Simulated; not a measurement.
# W2BiMnO8, RPBE: a self-consistent calculation at fixed positions

Program: an electronic-structure code (development build), plane waves with its own PAW datasets. The cell is a known structure type with other elements put in, at an estimated volume, with no exact symmetry. It was generated, and needn't be a real material.

## Input

Lengths are in Å, energies in eV and positions fractional. Keys for the starting density, mixing and convergence are left out.

```yaml
crystal:
  lattice:
    - [6.04378426, 0.0, 0.0]
    - [-2.09793175, 5.67752504, 0.0]
    - [-0.16167198, -2.08761255, 4.51963398]
  atoms:
    - { symbol: W, position: [0.0449, 0.6198, 0.3987] }
    - { symbol: W, position: [0.3816, 0.5812, 0.8943] }
    - { symbol: Bi, position: [0.7119, 0.0995, 0.6489] }
    - { symbol: Mn, position: [0.2125, 0.1007, 0.1463] }
    - { symbol: O, position: [0.167, 0.794, 0.186] }
    - { symbol: O, position: [0.943, 0.847, 0.621] }
    - { symbol: O, position: [0.796, 0.367, 0.119] }
    - { symbol: O, position: [0.204, 0.392, 0.102] }
    - { symbol: O, position: [0.497, 0.365, 0.647] }
    - { symbol: O, position: [0.66, 0.815, 0.096] }
    - { symbol: O, position: [0.047, 0.411, 0.617] }
    - { symbol: O, position: [0.371, 0.792, 0.685] }
kpoints:
  mp_grid: { grid: [3, 4, 4], shift: [0.0, 0.5, 0.5] }
magnetization:
  spin_polarized: false
scf:
  occupations: { method: gaussian, width: 0.0536 }
  lower_state_search: "off"
hamiltonian:
  pseudopotentials: { kind: paw }
  xc: rpbe
basis:
  ecutwfc: 420
```

## Result

- Free energy: -41661.1415 eV per cell, -3471.7618 eV per atom (its zero depends on the PAW datasets)
- Energy extrapolated to zero smearing: -41661.1311 eV per cell
- Valence electrons: 106
- k-points at the start of the run: 24
- Spin: not polarised

Electrons near each atom are the smooth valence density's integral over a sphere (radii in Å: W 1.40, Bi 1.40, Mn 1.40, O 0.95). The spheres may overlap, only waves up to 11 Å⁻¹ are summed, and the values aren't ionic charges.

| Atom | Electrons |
|---|---|
| W 1 | 14.22 |
| W 2 | 13.82 |
| Bi 3 | 12.62 |
| Mn 4 | 14.59 |
| O 5 | 5.92 |
| O 6 | 5.84 |
| O 7 | 5.82 |
| O 8 | 5.87 |
| O 9 | 5.77 |
| O 10 | 5.80 |
| O 11 | 5.81 |
| O 12 | 5.81 |

Long-wave Fourier components of the smooth valence density, as its integral over the cell times exp(-iG·r), in electrons:

| h k l | d, Å | Re | Im |
|---|---|---|---|
| 1 0 0 | 5.566 | 6.83 | -15.7 |
| 0 1 0 | 5.154 | -5.44 | 3.73 |
| 1 -1 0 | 4.832 | -8.50 | 6.98 |
| 0 0 1 | 4.520 | 2.55 | 0.54 |
| 0 1 -1 | 4.446 | -1.35 | -0.49 |
| 1 0 -1 | 3.889 | 1.60 | 4.15 |
| 1 -1 1 | 3.756 | -1.48 | 2.56 |
| 1 1 -1 | 3.247 | 14.3 | -32.9 |
| 1 0 1 | 3.222 | -20.3 | -25.5 |
| 1 1 0 | 3.211 | 3.06 | 8.06 |
| 2 -1 0 | 2.980 | -12.2 | -20.1 |
| 1 -1 -1 | 2.979 | 28.7 | 8.35 |
| 1 -2 1 | 2.878 | 15.0 | -24.2 |
| 0 1 1 | 2.856 | -0.59 | -4.87 |

This state isn't known to be the ground state.
